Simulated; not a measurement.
# Zn2Eu2, r2SCAN: a self-consistent calculation at fixed positions

Program: an electronic-structure code (development build), plane waves with its own PAW datasets. The cell is a known structure type with other elements put in, at an estimated volume. It was generated, and needn't be a real material.

## Input

Lengths are in Å, energies in eV and positions fractional. Keys for the starting density, mixing and convergence are left out.

```yaml
crystal:
  lattice:
    - [4.932776, 0.0, 0.0]
    - [0.0, 4.932776, 0.0]
    - [0.0, 0.0, 4.025626]
  atoms:
    - { symbol: Zn, position: [0.0, 0.5, 0.5] }
    - { symbol: Zn, position: [0.5, 0.0, 0.5] }
    - { symbol: Eu, position: [0.0, 0.0, 0.0] }
    - { symbol: Eu, position: [0.5, 0.5, 0.0] }
kpoints:
  mp_grid: { grid: [4, 4, 5], shift: [0.5, 0.5, 0.5] }
magnetization:
  spin_polarized: false
scf:
  occupations: { method: fermi_dirac, width: 0.0142 }
hamiltonian:
  pseudopotentials: { kind: paw }
  xc: r2scan
basis:
  ecutwfc: 500
```

## Result

- Free energy: -24197.9187 eV per cell, -6049.4797 eV per atom (its zero depends on the PAW datasets)
- Energy extrapolated to zero smearing: -24197.9163 eV per cell
- Valence electrons: 58
- k-points at the start of the run: 40 (the crystal's symmetry wasn't imposed)
- Spin: not polarised

Electrons near each atom are the smooth valence density's integral over a sphere (radii in Å: Zn 1.40, Eu 1.40). The spheres may overlap, only waves up to 11 Å⁻¹ are summed, and the values aren't ionic charges.

| Atom | Electrons |
|---|---|
| Zn 1 | 11.22 |
| Zn 2 | 11.22 |
| Eu 3 | 14.74 |
| Eu 4 | 14.74 |

Long-wave Fourier components of the smooth valence density, as its integral over the cell times exp(-iG·r), in electrons:

| h k l | d, Å | Re | Im |
|---|---|---|---|
| 0 0 1 | 4.026 | 4.37 | 0.00 |
| 1 1 0 | 3.488 | 3.27 | 0.00 |
| 1 -1 0 | 3.488 | 3.25 | 0.00 |
| 1 1 1 | 2.636 | 32.4 | 0.00 |
| 1 1 -1 | 2.636 | 32.4 | 0.00 |
| 1 -1 1 | 2.636 | 32.5 | 0.00 |
| 1 -1 -1 | 2.636 | 32.5 | 0.00 |
| 0 2 0 | 2.466 | 30.7 | 0.00 |
| 2 0 0 | 2.466 | 30.7 | 0.00 |
| 0 2 1 | 2.103 | -0.17 | 0.00 |
| 0 2 -1 | 2.103 | -0.14 | 0.00 |
| 2 0 1 | 2.103 | -0.18 | 0.00 |
| 2 0 -1 | 2.103 | -0.19 | 0.00 |
| 0 0 2 | 2.013 | 24.8 | 0.00 |

This state isn't known to be the ground state.
